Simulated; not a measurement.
# As4, PBE: a self-consistent calculation at fixed positions

Program: an electronic-structure code (development build), plane waves with its own PAW datasets. The cell is a slab in vacuum. It was generated, and needn't be a real material.

## Input

Lengths are in Å, energies in eV and positions fractional. Keys for the starting density, mixing and convergence are left out.

```yaml
crystal:
  lattice:
    - [4.191635, 0.0, 0.0]
    - [-2.157364, -9.435206, 0.0]
    - [0.0, 0.0, 15.076934]
  atoms:
    - { symbol: As, position: [0.520303, 0.91364, 0.03716] }
    - { symbol: As, position: [0.883148, 0.655136, 0.064496] }
    - { symbol: As, position: [0.027021, 0.204678, 0.167928] }
    - { symbol: As, position: [0.670228, 0.49626, 0.133635] }
kpoints:
  mp_grid: { grid: [5, 2, 1], shift: [0.0, 0.0, 0.0] }
magnetization:
  spin_polarized: false
scf:
  occupations: { method: fermi_dirac }
  lower_state_search: "off"
hamiltonian:
  pseudopotentials: { kind: paw }
  xc: pbe
basis:
  ecutwfc: 420
```

## Result

- Free energy: -19416.5915 eV per cell, -4854.1479 eV per atom (its zero depends on the PAW datasets)
- Energy extrapolated to zero smearing: -19416.4825 eV per cell
- Valence electrons: 60
- k-points at the start of the run: 6
- Spin: not polarised

Electrons near each atom are the smooth valence density's integral over a sphere (radii in Å: As 1.40). The spheres may overlap, only waves up to 11 Å⁻¹ are summed, and the values aren't ionic charges.

| Atom | Electrons |
|---|---|
| As 1 | 13.39 |
| As 2 | 14.44 |
| As 3 | 13.38 |
| As 4 | 14.43 |

Long-wave Fourier components of the smooth valence density, as its integral over the cell times exp(-iG·r), in electrons:

| h k l | d, Å | Re | Im |
|---|---|---|---|
| 0 0 1 | 15.077 | 44.9 | -32.9 |
| 0 1 0 | 9.435 | -6.00 | 5.12 |
| 0 1 1 | 7.998 | -8.63 | 18.1 |
| 0 1 -1 | 7.998 | 2.68 | 3.50 |
| 0 0 2 | 7.538 | 13.3 | -42.0 |
| 0 1 2 | 5.889 | 4.32 | 30.4 |
| 0 1 -2 | 5.889 | 4.60 | 9.82 |
| 0 0 3 | 5.026 | -8.90 | -27.2 |
| 0 2 0 | 4.718 | 3.19 | -6.71 |
| 0 2 1 | 4.502 | -2.80 | -2.57 |
| 0 2 -1 | 4.502 | 11.8 | -3.13 |
| 0 1 3 | 4.436 | 25.6 | 27.0 |
| 0 1 -3 | 4.436 | -1.56 | 13.1 |
| 1 -1 0 | 4.098 | 2.99 | -4.33 |

This state isn't known to be the ground state.
